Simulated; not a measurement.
# Tb2TePb5, LDA: a self-consistent calculation at fixed positions

Program: an electronic-structure code (development build), plane waves with its own PAW datasets. The cell is a crystal's, with a point defect. It was generated, and needn't be a real material.

## Input

Lengths are in Å, energies in eV and positions fractional. Keys for the starting density, mixing and convergence are left out.

```yaml
crystal:
  lattice:
    - [4.875015, -0.049664, -4.77923]
    - [-0.014869, 4.80115, 0.034795]
    - [4.819015, 0.019925, 4.72323]
  atoms:
    - { symbol: Tb, position: [0.998428, 0.052954, 0.999003] }
    - { symbol: Tb, position: [0.484955, 0.019918, 0.49564] }
    - { symbol: Te, position: [0.285185, 0.516894, 0.702087] }
    - { symbol: Pb, position: [0.777457, 0.445776, 0.200467] }
    - { symbol: Pb, position: [0.993917, 0.0292, 0.53803] }
    - { symbol: Pb, position: [0.484033, 0.992767, 0.02265] }
    - { symbol: Pb, position: [0.26416, 0.507762, 0.292757] }
    - { symbol: Pb, position: [0.784586, 0.486713, 0.698366] }
kpoints:
  mp_grid: { grid: [3, 4, 3], shift: [0.5, 0.5, 0.5] }
magnetization:
  spin_polarized: false
scf:
  occupations: { method: gaussian, width: 0.0234 }
  lower_state_search: "off"
hamiltonian:
  pseudopotentials: { kind: paw }
  xc: lda
basis:
  ecutwfc: 420
```

## Result

- Free energy: -84298.2738 eV per cell, -10537.2842 eV per atom (its zero depends on the PAW datasets)
- Energy extrapolated to zero smearing: -84298.2466 eV per cell
- Valence electrons: 124
- k-points at the start of the run: 18
- Spin: not polarised

Electrons near each atom are the smooth valence density's integral over a sphere (radii in Å: Tb 1.40, Te 1.40, Pb 1.40). The spheres may overlap, only waves up to 11 Å⁻¹ are summed, and the values aren't ionic charges.

| Atom | Electrons |
|---|---|
| Tb 1 | 16.95 |
| Tb 2 | 16.96 |
| Te 3 | 14.19 |
| Pb 4 | 12.14 |
| Pb 5 | 12.17 |
| Pb 6 | 12.07 |
| Pb 7 | 12.17 |
| Pb 8 | 12.13 |

Long-wave Fourier components of the smooth valence density, as its integral over the cell times exp(-iG·r), in electrons:

| h k l | d, Å | Re | Im |
|---|---|---|---|
| 1 0 0 | 6.825 | 0.62 | -4.24 |
| 0 0 1 | 6.746 | -7.33 | 2.52 |
| 1 0 1 | 4.847 | 11.8 | 9.82 |
| 0 1 0 | 4.801 | 6.69 | -11.0 |
| 1 0 -1 | 4.751 | 8.96 | 3.33 |
| 1 -1 0 | 3.954 | -6.49 | 6.76 |
| 0 1 1 | 3.923 | 3.24 | -3.58 |
| 0 1 -1 | 3.900 | 8.27 | -0.29 |
| 1 1 0 | 3.900 | 4.56 | -5.24 |
| 1 -1 1 | 3.421 | 5.34 | 5.90 |
| 2 0 0 | 3.413 | 8.55 | 17.5 |
| 1 -1 -1 | 3.401 | 8.72 | -6.04 |
| 1 1 1 | 3.401 | 6.62 | -6.22 |
| 0 0 2 | 3.373 | 11.4 | -16.9 |

This state isn't known to be the ground state.
